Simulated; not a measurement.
# Pr4Pt8B4, PBE: a self-consistent calculation at fixed positions

Program: an electronic-structure code (development build), plane waves with its own PAW datasets. The cell is a known structure type with other elements put in, at an estimated volume. It was generated, and needn't be a real material.

## Input

Lengths are in Å, energies in eV and positions fractional. Keys for the starting density, mixing and convergence are left out.

```yaml
crystal:
  lattice:
    - [7.030598, 0.0, 0.0]
    - [0.0, 6.767345, 0.0]
    - [0.0, 0.0, 5.294209]
  atoms:
    - { symbol: Pr, position: [0.0257, 0.25, 0.63381] }
    - { symbol: Pr, position: [0.4743, 0.75, 0.13381] }
    - { symbol: Pr, position: [0.5257, 0.25, 0.86619] }
    - { symbol: Pr, position: [0.9743, 0.75, 0.36619] }
    - { symbol: Pt, position: [0.18212, 0.05092, 0.09147] }
    - { symbol: Pt, position: [0.31788, 0.94908, 0.59147] }
    - { symbol: Pt, position: [0.68212, 0.44908, 0.40853] }
    - { symbol: Pt, position: [0.81788, 0.55092, 0.90853] }
    - { symbol: Pt, position: [0.81788, 0.94908, 0.90853] }
    - { symbol: Pt, position: [0.68212, 0.05092, 0.40853] }
    - { symbol: Pt, position: [0.31788, 0.55092, 0.59147] }
    - { symbol: Pt, position: [0.18212, 0.44908, 0.09147] }
    - { symbol: B, position: [0.3801, 0.25, 0.3655] }
    - { symbol: B, position: [0.1199, 0.75, 0.8655] }
    - { symbol: B, position: [0.8801, 0.25, 0.1345] }
    - { symbol: B, position: [0.6199, 0.75, 0.6345] }
kpoints:
  mp_grid: { grid: [3, 3, 4], shift: [0.5, 0.5, 0.0] }
magnetization:
  spin_polarized: false
scf:
  occupations: { method: gaussian, width: 0.2904 }
  lower_state_search: "off"
hamiltonian:
  pseudopotentials: { kind: paw }
  xc: pbe
basis:
  ecutwfc: 420
```

## Result

- Free energy: -128554.4545 eV per cell, -8034.6534 eV per atom (its zero depends on the PAW datasets)
- Energy extrapolated to zero smearing: -128553.5820 eV per cell
- Valence electrons: 208
- k-points at the start of the run: 12
- Spin: not polarised

Electrons near each atom are the smooth valence density's integral over a sphere (radii in Å: Pr 1.40, Pt 1.40, B 1.15). The spheres may overlap, only waves up to 11 Å⁻¹ are summed, and the values aren't ionic charges.

| Atom | Electrons |
|---|---|
| Pr 1 | 10.62 |
| Pr 2 | 10.62 |
| Pr 3 | 10.62 |
| Pr 4 | 10.62 |
| Pt 5 | 17.15 |
| Pt 6 | 17.15 |
| Pt 7 | 17.15 |
| Pt 8 | 17.15 |
| Pt 9 | 17.15 |
| Pt 10 | 17.15 |
| Pt 11 | 17.15 |
| Pt 12 | 17.15 |
| B 13 | 2.60 |
| B 14 | 2.60 |
| B 15 | 2.60 |
| B 16 | 2.60 |

Long-wave Fourier components of the smooth valence density, as its integral over the cell times exp(-iG·r), in electrons:

| h k l | d, Å | Re | Im |
|---|---|---|---|
| 1 0 1 | 4.229 | 20.5 | 0.00 |
| 1 0 -1 | 4.229 | 20.5 | 0.00 |
| 0 1 1 | 4.170 | -0.27 | 0.00 |
| 0 1 -1 | 4.170 | 0.27 | 0.00 |
| 1 1 1 | 3.587 | -17.9 | 0.00 |
| 1 1 -1 | 3.587 | -17.9 | 0.00 |
| 1 -1 1 | 3.587 | 17.9 | 0.00 |
| 1 -1 -1 | 3.587 | 17.9 | 0.00 |
| 2 0 0 | 3.515 | -38.7 | 0.00 |
| 0 2 0 | 3.384 | 44.5 | 0.00 |
| 2 1 0 | 3.119 | -23.1 | 0.00 |
| 2 -1 0 | 3.119 | 23.1 | 0.00 |
| 2 0 1 | 2.929 | -25.7 | 0.00 |
| 2 0 -1 | 2.929 | 25.7 | 0.00 |

This state isn't known to be the ground state.
